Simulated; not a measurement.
# S4Na6Au2, r2SCAN: a self-consistent calculation at fixed positions

Program: an electronic-structure code (development build), plane waves with its own PAW datasets. The cell matches entry 1510251 of the Crystallography Open Database, at 0.981 times its volume per atom.

## Input

Lengths are in Å, energies in eV and positions fractional. Keys for the starting density, mixing and convergence are left out.

```yaml
crystal:
  lattice:
    - [3.787302, 2.186599, 5.522048]
    - [-3.787302, 2.186599, 5.522048]
    - [0.0, -4.373199, 5.522048]
  atoms:
    - { symbol: S, position: [0.138, 0.138, 0.138] }
    - { symbol: S, position: [0.362, 0.362, 0.362] }
    - { symbol: S, position: [0.862, 0.862, 0.862] }
    - { symbol: S, position: [0.638, 0.638, 0.638] }
    - { symbol: Na, position: [0.97, 0.53, 0.25] }
    - { symbol: Na, position: [0.25, 0.97, 0.53] }
    - { symbol: Na, position: [0.53, 0.25, 0.97] }
    - { symbol: Na, position: [0.03, 0.47, 0.75] }
    - { symbol: Na, position: [0.75, 0.03, 0.47] }
    - { symbol: Na, position: [0.47, 0.75, 0.03] }
    - { symbol: Au, position: [0.0, 0.0, 0.0] }
    - { symbol: Au, position: [0.5, 0.5, 0.5] }
kpoints:
  mp_grid: { grid: [3, 3, 3], shift: [0.5, 0.5, 0.5] }
magnetization:
  spin_polarized: false
scf:
  occupations: { method: fermi_dirac, width: 0.0889 }
  lower_state_search: "off"
hamiltonian:
  pseudopotentials: { kind: paw }
  xc: r2scan
basis:
  ecutwfc: 500
```

## Result

- Free energy: -38894.6948 eV per cell, -3241.2246 eV per atom (its zero depends on the PAW datasets)
- Energy extrapolated to zero smearing: -38894.6948 eV per cell
- Valence electrons: 116
- k-points at the start of the run: 6
- Spin: not polarised

Electrons near each atom are the smooth valence density's integral over a sphere (radii in Å: S 1.32, Na 1.40, Au 1.40). The spheres may overlap, only waves up to 11 Å⁻¹ are summed, and the values aren't ionic charges.

| Atom | Electrons |
|---|---|
| S 1 | 5.44 |
| S 2 | 5.44 |
| S 3 | 5.44 |
| S 4 | 5.44 |
| Na 5 | 8.28 |
| Na 6 | 8.28 |
| Na 7 | 8.28 |
| Na 8 | 8.28 |
| Na 9 | 8.28 |
| Na 10 | 8.28 |
| Au 11 | 18.06 |
| Au 12 | 18.06 |

Long-wave Fourier components of the smooth valence density, as its integral over the cell times exp(-iG·r), in electrons:

| h k l | d, Å | Re | Im |
|---|---|---|---|
| 0 1 1 | 5.143 | 19.0 | 0.00 |
| 1 0 1 | 5.143 | 19.0 | 0.00 |
| 1 1 0 | 5.143 | 19.0 | 0.00 |
| 0 1 -1 | 3.787 | 23.6 | 0.00 |
| 1 0 -1 | 3.787 | 23.6 | 0.00 |
| 1 -1 0 | 3.787 | 23.6 | 0.00 |
| 1 1 2 | 3.502 | 22.3 | 0.00 |
| 1 2 1 | 3.502 | 22.3 | 0.00 |
| 2 1 1 | 3.502 | 22.3 | 0.00 |
| 0 1 2 | 3.123 | 31.6 | 0.00 |
| 0 2 1 | 3.123 | -31.6 | 0.00 |
| 1 0 2 | 3.123 | -31.6 | 0.00 |
| 1 2 0 | 3.123 | 31.6 | 0.00 |
| 2 0 1 | 3.123 | 31.6 | 0.00 |

This state isn't known to be the ground state.
